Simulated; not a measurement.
# Mg2Mo2N4, PBE: a self-consistent calculation at fixed positions

Program: an electronic-structure code (development build), plane waves with its own PAW datasets. The cell is a slab in vacuum. It was generated, and needn't be a real material.

## Input

Lengths are in Å, energies in eV and positions fractional. Keys for the starting density, mixing and convergence are left out.

```yaml
crystal:
  lattice:
    - [2.99268, 0.0, 0.0]
    - [-0.028624, 10.84951, 0.0]
    - [0.0, 0.0, 14.118758]
  atoms:
    - { symbol: Mg, position: [0.926997, 0.99887, 0.031375] }
    - { symbol: Mg, position: [0.905331, 0.496736, 0.02691] }
    - { symbol: Mo, position: [0.428996, 0.756275, 0.090626] }
    - { symbol: Mo, position: [0.906118, 0.256309, 0.153836] }
    - { symbol: "N", position: [0.431519, 0.136665, 0.089617] }
    - { symbol: "N", position: [0.923561, 0.639342, 0.154057] }
    - { symbol: "N", position: [0.443359, 0.359237, 0.088952] }
    - { symbol: "N", position: [0.907249, 0.860863, 0.154743] }
kpoints:
  mp_grid: { grid: [6, 2, 1], shift: [0.5, 0.0, 0.0] }
magnetization:
  spin_polarized: false
scf:
  occupations: { method: fermi_dirac }
  lower_state_search: "off"
hamiltonian:
  pseudopotentials: { kind: paw }
  xc: pbe
basis:
  ecutwfc: 420
```

## Result

- Free energy: -15289.2579 eV per cell, -1911.1572 eV per atom (its zero depends on the PAW datasets)
- Energy extrapolated to zero smearing: -15289.1672 eV per cell
- Valence electrons: 68
- k-points at the start of the run: 6
- Spin: not polarised

Electrons near each atom are the smooth valence density's integral over a sphere (radii in Å: Mg 1.40, Mo 1.40, N 1.02). The spheres may overlap, only waves up to 11 Å⁻¹ are summed, and the values aren't ionic charges.

| Atom | Electrons |
|---|---|
| Mg 1 | 8.93 |
| Mg 2 | 8.89 |
| Mo 3 | 12.67 |
| Mo 4 | 12.63 |
| N 5 | 4.67 |
| N 6 | 4.55 |
| N 7 | 4.75 |
| N 8 | 4.63 |

Long-wave Fourier components of the smooth valence density, as its integral over the cell times exp(-iG·r), in electrons:

| h k l | d, Å | Re | Im |
|---|---|---|---|
| 0 0 1 | 14.119 | 52.1 | -35.5 |
| 0 1 0 | 10.850 | 0.11 | 0.08 |
| 0 1 1 | 8.603 | -1.22 | 1.12 |
| 0 1 -1 | 8.603 | 1.55 | 1.49 |
| 0 0 2 | 7.059 | 18.4 | -46.6 |
| 0 1 2 | 5.917 | -0.10 | 2.61 |
| 0 1 -2 | 5.917 | 0.46 | 3.68 |
| 0 2 0 | 5.425 | -8.45 | 2.19 |
| 0 2 1 | 5.064 | 0.09 | 15.3 |
| 0 2 -1 | 5.064 | -2.32 | -12.0 |
| 0 0 3 | 4.706 | -6.93 | -32.5 |
| 0 1 3 | 4.318 | 2.28 | 1.89 |
| 0 1 -3 | 4.318 | -2.41 | 3.76 |
| 0 2 2 | 4.301 | 15.6 | 15.7 |

This state isn't known to be the ground state.
